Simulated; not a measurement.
# Ti2N2Br2, PBE0: a self-consistent calculation at fixed positions

Program: an electronic-structure code (development build), plane waves with its own PAW datasets. The cell is strained, with displaced atoms. It was generated, and needn't be a real material.

## Input

Lengths are in Å, energies in eV and positions fractional. Keys for the starting density, mixing and convergence are left out.

```yaml
crystal:
  lattice:
    - [3.873586, 0.049592, -0.030709]
    - [0.042293, 3.195256, 0.028041]
    - [-0.065155, 0.069763, 8.284097]
  atoms:
    - { symbol: Ti, position: [0.978918, 0.50423, 0.080287], spin: 1.0 }
    - { symbol: Ti, position: [0.506631, 0.992046, 0.912594], spin: 1.0 }
    - { symbol: "N", position: [0.028718, 0.001067, 0.928451] }
    - { symbol: "N", position: [0.498227, 0.481146, 0.058093] }
    - { symbol: Br, position: [0.999444, 0.016114, 0.322956] }
    - { symbol: Br, position: [0.497563, 0.515344, 0.65832] }
kpoints:
  mp_grid: { grid: [3, 3, 1], shift: [0, 0, 0] }
magnetization:
  spin_polarized: true
scf:
  occupations: { method: fermi_dirac, width: 0.0137 }
hamiltonian:
  pseudopotentials: { kind: paw }
  xc: pbe0
basis:
  ecutwfc: 420
```

## Result

The hybrid ran on the mesh above. Its free energy and density were then corrected to a 5×6×2 mesh, by adding the change that a PBE run showed between the two meshes.

- Free energy: -11344.3986 eV per cell, -1890.7331 eV per atom (its zero depends on the PAW datasets)
- Valence electrons: 48
- k-points at the start of the run: 5
- Spin: collinear, with every site's spin moment under 0.01 μB

Electrons near each atom are the smooth valence density's integral over a sphere (radii in Å: Ti 1.40, N 1.02, Br 1.40). The spheres may overlap, only waves up to 11 Å⁻¹ are summed, and the values aren't ionic charges.

| Atom | Electrons |
|---|---|
| Ti 1 | 11.72 |
| Ti 2 | 11.78 |
| N 3 | 5.09 |
| N 4 | 5.12 |
| Br 5 | 6.16 |
| Br 6 | 6.12 |

Long-wave Fourier components of the smooth valence density, as the integral over the cell of the density times exp(-iG·r), in electrons:

| h k l | d, Å | Re | Im |
|---|---|---|---|
| 0 0 1 | 8.282 | 21.6 | 0.45 |
| 0 0 2 | 4.141 | 9.83 | 0.30 |
| 1 0 0 | 3.872 | -0.13 | 0.66 |
| 1 0 -1 | 3.530 | -0.38 | 11.9 |
| 1 0 1 | 3.486 | 1.01 | -10.6 |
| 0 1 0 | 3.194 | 0.01 | 0.10 |
| 0 1 1 | 2.998 | -0.71 | 4.96 |
| 0 1 -1 | 2.963 | 0.76 | -4.88 |
| 1 0 -2 | 2.851 | -1.41 | 3.02 |
| 1 0 2 | 2.806 | 0.49 | -2.59 |
| 0 0 3 | 2.761 | 7.02 | 1.15 |
| 0 1 2 | 2.551 | -1.28 | 18.5 |
| 0 1 -2 | 2.508 | -1.15 | -18.0 |
| 1 1 0 | 2.496 | -2.66 | -1.23 |

This state isn't known to be the ground state. A hybrid can settle in a wrong state on a partly filled d or f shell, so these values are doubtful.
